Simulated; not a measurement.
# Ag2Ga2Se4, r2SCAN: a self-consistent calculation at fixed positions

Program: an electronic-structure code (development build), plane waves with its own PAW datasets. The cell is strained, with displaced atoms. It was generated, and needn't be a real material.

## Input

Lengths are in Å, energies in eV and positions fractional. Keys for the starting density, mixing and convergence are left out.

```yaml
crystal:
  lattice:
    - [0.010545, 5.976222, 0.04839]
    - [6.019146, 0.010545, -0.004527]
    - [3.018957, 2.94944, -5.367568]
  atoms:
    - { symbol: Ag, position: [0.000996, 0.998897, 0.001921] }
    - { symbol: Ag, position: [0.77085, 0.268956, 0.483421] }
    - { symbol: Ga, position: [0.497715, 0.502321, 0.997762] }
    - { symbol: Ga, position: [0.234095, 0.741857, 0.512397] }
    - { symbol: Se, position: [0.361493, 0.409994, 0.758422] }
    - { symbol: Se, position: [0.592979, 0.117681, 0.244073] }
    - { symbol: Se, position: [0.872833, 0.840104, 0.750734] }
    - { symbol: Se, position: [0.153696, 0.609236, 0.258703] }
kpoints:
  mp_grid: { grid: [4, 4, 4], shift: [0.5, 0.0, 0.0] }
magnetization:
  spin_polarized: false
scf:
  occupations: { method: cold, width: 0.0383 }
  lower_state_search: "off"
hamiltonian:
  pseudopotentials: { kind: paw }
  xc: r2scan
basis:
  ecutwfc: 500
```

## Result

- Free energy: -44705.0801 eV per cell, -5588.1350 eV per atom (its zero depends on the PAW datasets)
- Energy extrapolated to zero smearing: -44705.0801 eV per cell
- Valence electrons: 128
- k-points at the start of the run: 32
- Spin: not polarised

Electrons near each atom are the smooth valence density's integral over a sphere (radii in Å: Ag 1.40, Ga 1.40, Se 1.40). The spheres may overlap, only waves up to 11 Å⁻¹ are summed, and the values aren't ionic charges.

| Atom | Electrons |
|---|---|
| Ag 1 | 18.07 |
| Ag 2 | 18.06 |
| Ga 3 | 12.17 |
| Ga 4 | 12.19 |
| Se 5 | 15.17 |
| Se 6 | 15.11 |
| Se 7 | 15.17 |
| Se 8 | 15.21 |

Long-wave Fourier components of the smooth valence density, as the integral over the cell of the density times exp(-iG·r), in electrons:

| h k l | d, Å | Re | Im |
|---|---|---|---|
| 0 0 1 | 5.389 | 0.68 | -0.90 |
| 1 0 0 | 5.263 | 5.55 | 0.47 |
| 0 1 1 | 5.259 | 0.70 | 0.20 |
| 0 1 0 | 5.252 | -2.03 | -1.15 |
| 1 0 1 | 5.191 | 0.18 | -1.01 |
| 1 1 1 | 4.248 | 0.10 | 2.82 |
| 1 -1 0 | 4.233 | -0.20 | 2.59 |
| 1 1 0 | 3.353 | 42.7 | 43.9 |
| 1 -1 -1 | 3.349 | 46.6 | -45.5 |
| 1 1 2 | 3.319 | 47.3 | -45.6 |
| 1 -1 1 | 3.309 | 46.9 | 45.8 |
| 1 0 -1 | 3.101 | 0.67 | -6.81 |
| 0 1 2 | 3.087 | 8.91 | -9.65 |
| 0 1 -1 | 3.083 | 12.1 | 6.19 |

This state isn't known to be the ground state.
